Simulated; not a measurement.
# Ag4Er2In2, PBE +U: a self-consistent calculation at fixed positions

Program: an electronic-structure code (development build), plane waves with its own PAW datasets. The cell matches entry 1509792 of the Crystallography Open Database, at 1.004 times its volume per atom.

## Input

Lengths are in Å, energies in eV and positions fractional. Keys for the starting density, mixing and convergence are left out.

```yaml
crystal:
  lattice:
    - [0.0, 3.44565106, 3.44565106]
    - [3.44565106, 0.0, 3.44565106]
    - [6.89130211, 6.89130211, 0.0]
  atoms:
    - { symbol: Ag, position: [0.25, 0.25, 0.125] }
    - { symbol: Ag, position: [0.25, 0.25, 0.625] }
    - { symbol: Ag, position: [0.75, 0.75, 0.375] }
    - { symbol: Ag, position: [0.75, 0.75, 0.875] }
    - { symbol: Er, position: [0.0, 0.0, 0.0] }
    - { symbol: Er, position: [0.0, 0.0, 0.5] }
    - { symbol: In, position: [0.5, 0.5, 0.25] }
    - { symbol: In, position: [0.5, 0.5, 0.75] }
kpoints:
  mp_grid: { grid: [5, 5, 3], shift: [0.5, 0.5, 0.0] }
magnetization:
  spin_polarized: true
scf:
  occupations: { method: fermi_dirac, width: 0.0969 }
hamiltonian:
  pseudopotentials: { kind: paw }
  xc: pbe
  hubbard:
    projectors: all-electron-ortho-atomic
    sites: [{ species: Er, l: f, u_eff: 2.19 }]
basis:
  ecutwfc: 420
```

## Result

- Free energy: -65734.3143 eV per cell, -8216.7893 eV per atom (its zero depends on the PAW datasets)
- Energy extrapolated to zero smearing: -65734.1999 eV per cell
- Valence electrons: 146
- k-points at the start of the run: 38 (the crystal's symmetry wasn't imposed)
- Spin: collinear
- Total spin moment of the cell: about 5.4 μB

Electrons near each atom are the smooth valence density's integral over a sphere (radii in Å: Ag 1.40, Er 1.40, In 1.40). The spheres may overlap, only waves up to 11 Å⁻¹ are summed, and the values aren't ionic charges. The spin moments are the program's own, from other spheres that don't overlap.

| Atom | Electrons | Spin moment, μB |
|---|---|---|
| Ag 1 | 18.15 | 0.00 |
| Ag 2 | 18.15 | 0.00 |
| Ag 3 | 18.15 | 0.00 |
| Ag 4 | 18.15 | 0.00 |
| Er 5 | 19.95 | 2.66 |
| Er 6 | 19.95 | 2.66 |
| In 7 | 11.51 | 0.00 |
| In 8 | 11.51 | 0.00 |

Long-wave Fourier components of the smooth valence density, as its integral over the cell times exp(-iG·r), in electrons:

| h k l | d, Å | Re | Im |
|---|---|---|---|
| 0 1 0 | 3.979 | 15.0 | 0.00 |
| 1 0 0 | 3.979 | 15.1 | 0.00 |
| 1 1 2 | 3.979 | 15.0 | 0.00 |
| 0 0 2 | 3.979 | 15.1 | 0.00 |
| 1 1 0 | 3.446 | -7.04 | 0.00 |
| 0 1 2 | 3.446 | -7.04 | 0.00 |
| 1 0 2 | 3.446 | -7.02 | 0.00 |
| 1 2 2 | 2.436 | 79.0 | 0.00 |
| 1 -1 0 | 2.436 | 79.0 | 0.00 |
| 2 1 2 | 2.436 | 79.0 | 0.00 |
| 0 1 -2 | 2.436 | 79.0 | 0.00 |
| 1 0 -2 | 2.436 | 79.0 | 0.00 |
| 1 1 4 | 2.436 | 79.0 | 0.00 |
| 2 2 2 | 2.078 | 11.3 | 0.00 |

This state isn't known to be the ground state. An open f shell has many self-consistent states, and a run often ends in a higher one.
